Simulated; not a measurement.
# Cd4Te4Zn2, PBEsol: a self-consistent calculation at fixed positions

Program: an electronic-structure code (development build), plane waves with its own PAW datasets. The cell is a known structure type with other elements put in, at an estimated volume, with no exact symmetry. It was generated, and needn't be a real material.

## Input

Lengths are in Å, energies in eV and positions fractional. Keys for the starting density, mixing and convergence are left out.

```yaml
crystal:
  lattice:
    - [-0.29784904, 0.03057105, 6.58230055]
    - [7.27879124, 0.13477019, -0.33222699]
    - [3.91692969, 6.77010781, -3.42472288]
  atoms:
    - { symbol: Cd, position: [0.190216, 0.165032, 0.32028] }
    - { symbol: Cd, position: [0.889771, 0.833867, 0.726101] }
    - { symbol: Cd, position: [0.348315, 0.467811, 0.723103] }
    - { symbol: Cd, position: [0.700924, 0.527078, 0.281129] }
    - { symbol: Te, position: [0.911012, 0.27996, 0.790019] }
    - { symbol: Te, position: [0.105095, 0.692847, 0.208102] }
    - { symbol: Te, position: [0.611032, 0.086873, 0.209004] }
    - { symbol: Te, position: [0.453304, 0.888583, 0.831986] }
    - { symbol: Zn, position: [0.256552, 0.004779, 0.990176] }
    - { symbol: Zn, position: [0.798394, 0.03369, 0.987619] }
kpoints:
  mp_grid: { grid: [3, 3, 3], shift: [0.5, 0.0, 0.0] }
magnetization:
  spin_polarized: false
scf:
  occupations: { method: fermi_dirac }
  lower_state_search: "off"
hamiltonian:
  pseudopotentials: { kind: paw }
  xc: pbesol
basis:
  ecutwfc: 420
```

## Result

- Free energy: -66901.3477 eV per cell, -6690.1348 eV per atom (its zero depends on the PAW datasets)
- Energy extrapolated to zero smearing: -66901.2828 eV per cell
- Valence electrons: 168
- k-points at the start of the run: 14
- Spin: not polarised

Electrons near each atom are the smooth valence density's integral over a sphere (radii in Å: Cd 1.40, Te 1.40, Zn 1.40). The spheres may overlap, only waves up to 11 Å⁻¹ are summed, and the values aren't ionic charges.

| Atom | Electrons |
|---|---|
| Cd 1 | 18.52 |
| Cd 2 | 18.53 |
| Cd 3 | 18.54 |
| Cd 4 | 18.52 |
| Te 5 | 14.40 |
| Te 6 | 14.13 |
| Te 7 | 14.06 |
| Te 8 | 14.11 |
| Zn 9 | 11.47 |
| Zn 10 | 11.83 |

Long-wave Fourier components of the smooth valence density, as its integral over the cell times exp(-iG·r), in electrons:

| h k l | d, Å | Re | Im |
|---|---|---|---|
| 0 0 1 | 6.714 | 22.6 | 1.84 |
| 0 1 1 | 6.486 | 17.4 | 6.42 |
| 0 1 0 | 6.281 | 19.3 | -2.01 |
| 1 0 0 | 5.924 | 6.10 | 0.46 |
| 1 0 -1 | 5.867 | -4.07 | 1.40 |
| 1 -1 -1 | 5.102 | 14.9 | -2.87 |
| 1 1 0 | 4.659 | -2.28 | 2.39 |
| 1 -1 -2 | 4.097 | -8.43 | -1.06 |
| 1 -1 0 | 4.028 | 9.97 | -2.38 |
| 1 1 1 | 3.889 | -10.9 | 9.91 |
| 0 1 2 | 3.876 | 41.0 | 5.20 |
| 1 1 -1 | 3.770 | 20.7 | -8.70 |
| 0 1 -1 | 3.745 | 34.7 | 1.59 |
| 1 0 1 | 3.719 | -0.79 | 5.58 |

This state isn't known to be the ground state.
